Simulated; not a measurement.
# Rh3In3Gd3, PBE: a self-consistent calculation at fixed positions

Program: an electronic-structure code (development build), plane waves with its own PAW datasets. The cell matches entry 1523608 of the Crystallography Open Database, at 1.024 times its volume per atom.

## Input

Lengths are in Å, energies in eV and positions fractional. Keys for the starting density, mixing and convergence are left out.

```yaml
crystal:
  lattice:
    - [7.557167, 0.0, 0.0]
    - [-3.778584, 6.5447, 0.0]
    - [0.0, 0.0, 3.967059]
  atoms:
    - { symbol: Rh, position: [0.3333, 0.6667, 0.0] }
    - { symbol: Rh, position: [0.6667, 0.3333, 0.0] }
    - { symbol: Rh, position: [0.0, 0.0, 0.5] }
    - { symbol: In, position: [0.245, 0.0, 0.0] }
    - { symbol: In, position: [0.755, 0.755, 0.0] }
    - { symbol: In, position: [0.0, 0.245, 0.0] }
    - { symbol: Gd, position: [0.585, 0.0, 0.5] }
    - { symbol: Gd, position: [0.415, 0.415, 0.5] }
    - { symbol: Gd, position: [0.0, 0.585, 0.5] }
kpoints:
  mp_grid: { grid: [3, 3, 5], shift: [0.0, 0.0, 0.0] }
magnetization:
  spin_polarized: false
scf:
  occupations: { method: fermi_dirac }
  lower_state_search: "off"
hamiltonian:
  pseudopotentials: { kind: paw }
  xc: pbe
basis:
  ecutwfc: 420
```

## Result

- Free energy: -63984.1224 eV per cell, -7109.3469 eV per atom (its zero depends on the PAW datasets)
- Energy extrapolated to zero smearing: -63982.8481 eV per cell
- Valence electrons: 144
- k-points at the start of the run: 12
- Spin: not polarised

Electrons near each atom are the smooth valence density's integral over a sphere (radii in Å: Rh 1.40, In 1.40, Gd 1.40). The spheres may overlap, only waves up to 11 Å⁻¹ are summed, and the values aren't ionic charges.

| Atom | Electrons |
|---|---|
| Rh 1 | 16.22 |
| Rh 2 | 16.22 |
| Rh 3 | 16.37 |
| In 4 | 11.61 |
| In 5 | 11.61 |
| In 6 | 11.61 |
| Gd 7 | 15.87 |
| Gd 8 | 15.87 |
| Gd 9 | 15.87 |

Long-wave Fourier components of the smooth valence density, as its integral over the cell times exp(-iG·r), in electrons:

| h k l | d, Å | Re | Im |
|---|---|---|---|
| 0 1 0 | 6.545 | 0.75 | 0.00 |
| 1 0 0 | 6.545 | 0.75 | 0.00 |
| 1 -1 0 | 6.545 | 0.74 | 0.00 |
| 0 0 1 | 3.967 | 2.34 | 0.00 |
| 1 1 0 | 3.779 | 14.0 | 6.15 |
| 1 -2 0 | 3.779 | 14.0 | 6.15 |
| 2 -1 0 | 3.779 | 14.0 | -6.15 |
| 0 1 1 | 3.393 | -6.45 | 0.00 |
| 0 1 -1 | 3.393 | -6.45 | 0.00 |
| 1 0 1 | 3.393 | -6.45 | 0.00 |
| 1 0 -1 | 3.393 | -6.45 | 0.00 |
| 1 -1 1 | 3.393 | -6.46 | 0.00 |
| 1 -1 -1 | 3.393 | -6.46 | 0.00 |
| 0 2 0 | 3.272 | 14.1 | 0.00 |

This state isn't known to be the ground state.
